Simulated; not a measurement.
# Sn8Rh2, a composed functional: a self-consistent calculation at fixed positions

Program: an electronic-structure code (development build), plane waves with its own PAW datasets. The cell is a known structure type with other elements put in, then strained and with its atoms displaced. It was generated, and needn't be a real material.

## Input

Lengths are in Å, energies in eV and positions fractional. Keys for the starting density, mixing and convergence are left out.

```yaml
crystal:
  lattice:
    - [-6.438001, -0.050136, 0.008643]
    - [-0.050364, -6.368637, -0.000453]
    - [0.017493, 3.184719, 5.894666]
  atoms:
    - { symbol: Sn, position: [0.774775, 0.762471, 0.229214] }
    - { symbol: Sn, position: [0.173396, 0.441273, 0.245635] }
    - { symbol: Sn, position: [0.673955, 0.360158, 0.292474] }
    - { symbol: Sn, position: [0.318769, 0.924724, 0.221248] }
    - { symbol: Rh, position: [0.013484, 0.025001, 0.992891] }
    - { symbol: Rh, position: [0.50757, 0.486607, 0.990923] }
    - { symbol: Sn, position: [0.657083, 0.710961, 0.767192] }
    - { symbol: Sn, position: [0.332875, 0.052223, 0.741939] }
    - { symbol: Sn, position: [0.79239, 0.205947, 0.770464] }
    - { symbol: Sn, position: [0.146417, 0.576909, 0.775105] }
kpoints:
  mp_grid: { grid: [3, 3, 3], shift: [0.0, 0.0, 0.0] }
magnetization:
  spin_polarized: false
scf:
  occupations: { method: tetrahedron }
  lower_state_search: "off"
hamiltonian:
  pseudopotentials: { kind: paw }
  xc: { exchange: { rpbe: 0.42, b88: 0.58 }, correlation: pbe }
basis:
  ecutwfc: 420
```

## Result

- Free energy: -61148.2868 eV per cell, -6114.8287 eV per atom (its zero depends on the PAW datasets)
- Valence electrons: 146
- k-points at the start of the run: 14
- Spin: not polarised

Electrons near each atom are the smooth valence density's integral over a sphere (radii in Å: Sn 1.40, Rh 1.40). The spheres may overlap, only waves up to 11 Å⁻¹ are summed, and the values aren't ionic charges.

| Atom | Electrons |
|---|---|
| Sn 1 | 12.32 |
| Sn 2 | 12.22 |
| Sn 3 | 12.24 |
| Sn 4 | 12.23 |
| Rh 5 | 16.37 |
| Rh 6 | 16.64 |
| Sn 7 | 12.27 |
| Sn 8 | 12.22 |
| Sn 9 | 12.31 |
| Sn 10 | 12.22 |

Long-wave Fourier components of the smooth valence density, as the integral over the cell of the density times exp(-iG·r), in electrons:

| h k l | d, Å | Re | Im |
|---|---|---|---|
| 1 0 0 | 6.437 | -5.35 | 2.07 |
| 0 0 1 | 5.894 | 34.8 | 1.92 |
| 0 1 -1 | 5.603 | -0.89 | -5.93 |
| 0 1 0 | 5.603 | -6.03 | 1.90 |
| 1 0 1 | 4.353 | 0.98 | -1.78 |
| 1 0 -1 | 4.342 | 2.56 | -2.55 |
| 1 1 0 | 4.258 | 13.1 | -10.2 |
| 1 1 -1 | 4.253 | 21.7 | -5.15 |
| 1 -1 1 | 4.200 | 17.2 | -3.09 |
| 1 -1 0 | 4.195 | 13.2 | -4.20 |
| 0 1 -2 | 3.344 | -2.18 | 1.49 |
| 0 1 1 | 3.344 | 2.85 | 7.41 |
| 2 0 0 | 3.219 | -18.5 | -12.4 |
| 0 2 -1 | 3.184 | -21.7 | -0.72 |

This state isn't known to be the ground state.
